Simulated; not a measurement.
# BYSc3, PBE: a self-consistent calculation at fixed positions

Program: an electronic-structure code (development build), plane waves with its own PAW datasets. The cell is a known structure type with other elements put in, then strained and with its atoms displaced. It was generated, and needn't be a real material.

## Input

Lengths are in Å, energies in eV and positions fractional. Keys for the starting density, mixing and convergence are left out.

```yaml
crystal:
  lattice:
    - [4.761293, -0.011281, -0.007019]
    - [-0.011281, 4.756589, -0.087252]
    - [-0.007019, -0.087252, 4.564873]
  atoms:
    - { symbol: B, position: [0.51695, 0.482116, 0.506756] }
    - { symbol: "Y", position: [0.050503, 0.915553, 0.949066] }
    - { symbol: Sc, position: [0.041135, 0.500684, 0.450508] }
    - { symbol: Sc, position: [0.467129, 0.00171, 0.494676] }
    - { symbol: Sc, position: [0.43276, 0.485198, 0.988354] }
kpoints:
  mp_grid: { grid: [4, 4, 4], shift: [0.0, 0.0, 0.5] }
magnetization:
  spin_polarized: false
scf:
  occupations: { method: methfessel_paxton, width: 0.0475 }
  lower_state_search: "off"
hamiltonian:
  pseudopotentials: { kind: paw }
  xc: pbe
basis:
  ecutwfc: 420
```

## Result

- Free energy: -10410.5021 eV per cell, -2082.1004 eV per atom (its zero depends on the PAW datasets)
- Energy extrapolated to zero smearing: -10410.5024 eV per cell
- Valence electrons: 47
- k-points at the start of the run: 32
- Spin: not polarised

Electrons near each atom are the smooth valence density's integral over a sphere (radii in Å: B 1.15, Y 1.40, Sc 1.40). The spheres may overlap, only waves up to 11 Å⁻¹ are summed, and the values aren't ionic charges.

| Atom | Electrons |
|---|---|
| B 1 | 2.82 |
| Y 2 | 9.06 |
| Sc 3 | 9.74 |
| Sc 4 | 9.67 |
| Sc 5 | 9.80 |

Long-wave Fourier components of the smooth valence density, as its integral over the cell times exp(-iG·r), in electrons:

| h k l | d, Å | Re | Im |
|---|---|---|---|
| 1 0 0 | 4.761 | -2.77 | -9.75 |
| 0 1 0 | 4.754 | -4.09 | 2.85 |
| 0 0 1 | 4.562 | -3.00 | 0.26 |
| 1 -1 0 | 3.372 | -1.33 | -2.28 |
| 1 1 0 | 3.356 | 0.09 | 5.16 |
| 0 1 -1 | 3.355 | 0.24 | -0.45 |
| 1 0 -1 | 3.299 | 0.92 | -0.97 |
| 1 0 1 | 3.289 | 1.22 | -2.16 |
| 0 1 1 | 3.232 | -1.49 | 5.09 |
| 1 -1 1 | 2.744 | 19.6 | 2.03 |
| 1 1 -1 | 2.741 | 19.2 | -0.31 |
| 1 -1 -1 | 2.681 | 16.5 | -4.50 |
| 1 1 1 | 2.667 | 18.6 | 7.01 |
| 2 0 0 | 2.381 | 16.5 | 0.93 |

This state isn't known to be the ground state.
